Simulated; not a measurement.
# Ho4CoNi7, PBE: a self-consistent calculation at fixed positions

Program: an electronic-structure code (development build), plane waves with its own PAW datasets. The cell is a crystal's, with a point defect. It was generated, and needn't be a real material.

## Input

Lengths are in Å, energies in eV and positions fractional. Keys for the starting density, mixing and convergence are left out.

```yaml
crystal:
  lattice:
    - [-3.673801, 7.034025, 3.601887]
    - [3.571871, 0.010016, 3.479925]
    - [3.518633, 3.407801, 0.063254]
  atoms:
    - { symbol: Ho, position: [0.986955, 0.99264, 0.994143] }
    - { symbol: Ho, position: [0.504708, 0.461502, 0.014909] }
    - { symbol: Ho, position: [0.121725, 0.362101, 0.250161] }
    - { symbol: Ho, position: [0.628201, 0.851134, 0.255118] }
    - { symbol: Co, position: [0.318499, 0.925203, 0.608561] }
    - { symbol: Ni, position: [0.810191, 0.448993, 0.606395] }
    - { symbol: Ni, position: [0.052886, 0.673407, 0.645313] }
    - { symbol: Ni, position: [0.557962, 0.200689, 0.618991] }
    - { symbol: Ni, position: [0.327191, 0.955594, 0.115406] }
    - { symbol: Ni, position: [0.819123, 0.43106, 0.126764] }
    - { symbol: Ni, position: [0.315412, 0.426014, 0.608449] }
    - { symbol: Ni, position: [0.820905, 0.923277, 0.627943] }
kpoints:
  mp_grid: { grid: [2, 4, 5], shift: [0.5, 0.5, 0.5] }
magnetization:
  spin_polarized: false
scf:
  occupations: { method: fermi_dirac }
  lower_state_search: "off"
hamiltonian:
  pseudopotentials: { kind: paw }
  xc: pbe
basis:
  ecutwfc: 420
```

## Result

- Free energy: -91275.4877 eV per cell, -7606.2906 eV per atom (its zero depends on the PAW datasets)
- Energy extrapolated to zero smearing: -91274.0720 eV per cell
- Valence electrons: 227
- k-points at the start of the run: 20
- Spin: not polarised

Electrons near each atom are the smooth valence density's integral over a sphere (radii in Å: Ho 1.40, Co 1.39, Ni 1.38). The spheres may overlap, only waves up to 11 Å⁻¹ are summed, and the values aren't ionic charges.

| Atom | Electrons |
|---|---|
| Ho 1 | 19.22 |
| Ho 2 | 19.24 |
| Ho 3 | 19.15 |
| Ho 4 | 19.22 |
| Co 5 | 16.89 |
| Ni 6 | 17.97 |
| Ni 7 | 17.92 |
| Ni 8 | 17.96 |
| Ni 9 | 17.92 |
| Ni 10 | 18.00 |
| Ni 11 | 17.91 |
| Ni 12 | 17.95 |

Long-wave Fourier components of the smooth valence density, as its integral over the cell times exp(-iG·r), in electrons:

| h k l | d, Å | Re | Im |
|---|---|---|---|
| 1 0 0 | 8.263 | 0.03 | 4.67 |
| 0 1 1 | 4.263 | 0.93 | -2.48 |
| 0 1 0 | 4.173 | -3.95 | -3.82 |
| 2 0 0 | 4.132 | -3.47 | 18.7 |
| 1 0 1 | 4.111 | 1.47 | 4.48 |
| 1 1 1 | 4.053 | -17.0 | -5.38 |
| 1 -1 0 | 4.034 | -4.66 | -16.9 |
| 0 0 1 | 3.954 | -12.5 | 7.54 |
| 1 -1 -1 | 3.570 | -5.48 | -0.73 |
| 1 1 0 | 3.477 | -6.25 | 2.75 |
| 2 0 1 | 3.457 | 3.17 | 2.26 |
| 2 -1 0 | 3.249 | 2.57 | 9.37 |
| 2 1 1 | 3.228 | -0.24 | 2.37 |
| 1 0 -1 | 3.194 | 1.51 | -3.61 |

This state isn't known to be the ground state.
